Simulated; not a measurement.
# Cu6Sn2, r2SCAN: a self-consistent calculation at fixed positions

Program: an electronic-structure code (development build), plane waves with its own PAW datasets. The cell is strained, with displaced atoms. It was generated, and needn't be a real material.

## Input

Lengths are in Å, energies in eV and positions fractional. Keys for the starting density, mixing and convergence are left out.

```yaml
crystal:
  lattice:
    - [5.531016, -0.020266, 0.00175]
    - [-0.015947, 4.26166, 0.111092]
    - [0.001511, 0.121893, 4.887613]
  atoms:
    - { symbol: Cu, position: [0.038999, 0.587332, 0.716671] }
    - { symbol: Cu, position: [0.484763, 0.972724, 0.293419] }
    - { symbol: Sn, position: [0.004601, 0.987243, 0.342138] }
    - { symbol: Sn, position: [0.528091, 0.547937, 0.66477] }
    - { symbol: Cu, position: [0.259123, 0.940772, 0.847613] }
    - { symbol: Cu, position: [0.744997, 0.048786, 0.81768] }
    - { symbol: Cu, position: [0.756578, 0.454695, 0.127193] }
    - { symbol: Cu, position: [0.235401, 0.539642, 0.172506] }
kpoints:
  mp_grid: { grid: [3, 4, 4], shift: [0.5, 0.5, 0.5] }
magnetization:
  spin_polarized: false
scf:
  occupations: { method: fermi_dirac }
  lower_state_search: "off"
hamiltonian:
  pseudopotentials: { kind: paw }
  xc: r2scan
basis:
  ecutwfc: 500
```

## Result

- Free energy: -51862.6032 eV per cell, -6482.8254 eV per atom (its zero depends on the PAW datasets)
- Energy extrapolated to zero smearing: -51862.5671 eV per cell
- Valence electrons: 142
- k-points at the start of the run: 24
- Spin: not polarised

Electrons near each atom are the smooth valence density's integral over a sphere (radii in Å: Cu 1.40, Sn 1.40). The spheres may overlap, only waves up to 11 Å⁻¹ are summed, and the values aren't ionic charges.

| Atom | Electrons |
|---|---|
| Cu 1 | 19.03 |
| Cu 2 | 18.67 |
| Sn 3 | 12.44 |
| Sn 4 | 12.50 |
| Cu 5 | 19.07 |
| Cu 6 | 18.72 |
| Cu 7 | 18.71 |
| Cu 8 | 18.80 |

Long-wave Fourier components of the smooth valence density, as its integral over the cell times exp(-iG·r), in electrons:

| h k l | d, Å | Re | Im |
|---|---|---|---|
| 1 0 0 | 5.531 | 0.50 | -4.11 |
| 0 0 1 | 4.883 | 16.8 | 2.69 |
| 0 1 0 | 4.258 | 1.89 | 15.8 |
| 1 0 1 | 3.662 | -2.42 | 12.8 |
| 1 0 -1 | 3.659 | 4.49 | -9.60 |
| 1 -1 0 | 3.386 | -33.7 | -2.84 |
| 1 1 0 | 3.362 | 6.44 | 3.68 |
| 0 1 1 | 3.293 | -11.8 | 2.55 |
| 0 1 -1 | 3.131 | 2.16 | -10.6 |
| 1 -1 -1 | 2.836 | -16.6 | -3.34 |
| 1 1 1 | 2.823 | -3.47 | 0.93 |
| 2 0 0 | 2.765 | -14.9 | -7.70 |
| 1 -1 1 | 2.732 | -7.79 | -5.49 |
| 1 1 -1 | 2.718 | 14.6 | -10.1 |

This state isn't known to be the ground state.
